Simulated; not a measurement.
# LiPt7, r2SCAN: a self-consistent calculation at fixed positions

Program: an electronic-structure code (development build), plane waves with its own PAW datasets. The cell is strained, with displaced atoms. It was generated, and needn't be a real material.

## Input

Lengths are in Å, energies in eV and positions fractional. Keys for the starting density, mixing and convergence are left out.

```yaml
crystal:
  lattice:
    - [-0.005631, 3.855795, 3.858748]
    - [3.8447, 0.002296, 3.85082]
    - [3.846616, 3.849784, 0.00038]
  atoms:
    - { symbol: Li, position: [0.489689, 0.516721, 0.512104] }
    - { symbol: Pt, position: [0.996691, 0.98055, 0.027822] }
    - { symbol: Pt, position: [0.502182, 0.98178, 0.028708] }
    - { symbol: Pt, position: [0.522545, 0.960284, 0.540388] }
    - { symbol: Pt, position: [0.007853, 0.500351, 0.46161] }
    - { symbol: Pt, position: [0.01281, 0.506064, 0.973148] }
    - { symbol: Pt, position: [0.504695, 0.51856, 0.005095] }
    - { symbol: Pt, position: [0.012737, 0.002792, 0.488756] }
kpoints:
  mp_grid: { grid: [4, 4, 4], shift: [0.5, 0.5, 0.5] }
magnetization:
  spin_polarized: false
scf:
  occupations: { method: fermi_dirac }
  lower_state_search: "off"
hamiltonian:
  pseudopotentials: { kind: paw }
  xc: r2scan
basis:
  ecutwfc: 500
```

## Result

- Free energy: -87963.6200 eV per cell, -10995.4525 eV per atom (its zero depends on the PAW datasets)
- Energy extrapolated to zero smearing: -87963.4804 eV per cell
- Valence electrons: 129
- k-points at the start of the run: 32
- Spin: not polarised

Electrons near each atom are the smooth valence density's integral over a sphere (radii in Å: Li 1.40, Pt 1.40). The spheres may overlap, only waves up to 11 Å⁻¹ are summed, and the values aren't ionic charges.

| Atom | Electrons |
|---|---|
| Li 1 | 3.27 |
| Pt 2 | 17.29 |
| Pt 3 | 17.22 |
| Pt 4 | 17.25 |
| Pt 5 | 17.27 |
| Pt 6 | 17.20 |
| Pt 7 | 17.28 |
| Pt 8 | 17.22 |

Long-wave Fourier components of the smooth valence density, as its integral over the cell times exp(-iG·r), in electrons:

| h k l | d, Å | Re | Im |
|---|---|---|---|
| 1 0 0 | 4.455 | 11.8 | -0.22 |
| 1 1 1 | 4.446 | 11.2 | -1.27 |
| 0 0 1 | 4.446 | 12.0 | -3.71 |
| 0 1 0 | 4.443 | 11.2 | 9.03 |
| 1 1 0 | 3.855 | -11.0 | -1.92 |
| 1 0 1 | 3.852 | -11.6 | -4.95 |
| 0 1 1 | 3.849 | -11.1 | 0.74 |
| 2 1 1 | 2.728 | -7.59 | 6.47 |
| 1 0 -1 | 2.726 | -8.02 | 3.51 |
| 1 -1 0 | 2.724 | -7.40 | 5.48 |
| 0 1 -1 | 2.722 | -7.76 | 2.27 |
| 1 1 2 | 2.721 | -6.34 | -3.87 |
| 1 2 1 | 2.721 | -7.63 | 2.75 |
| 2 1 0 | 2.327 | 6.58 | 4.15 |

This state isn't known to be the ground state.
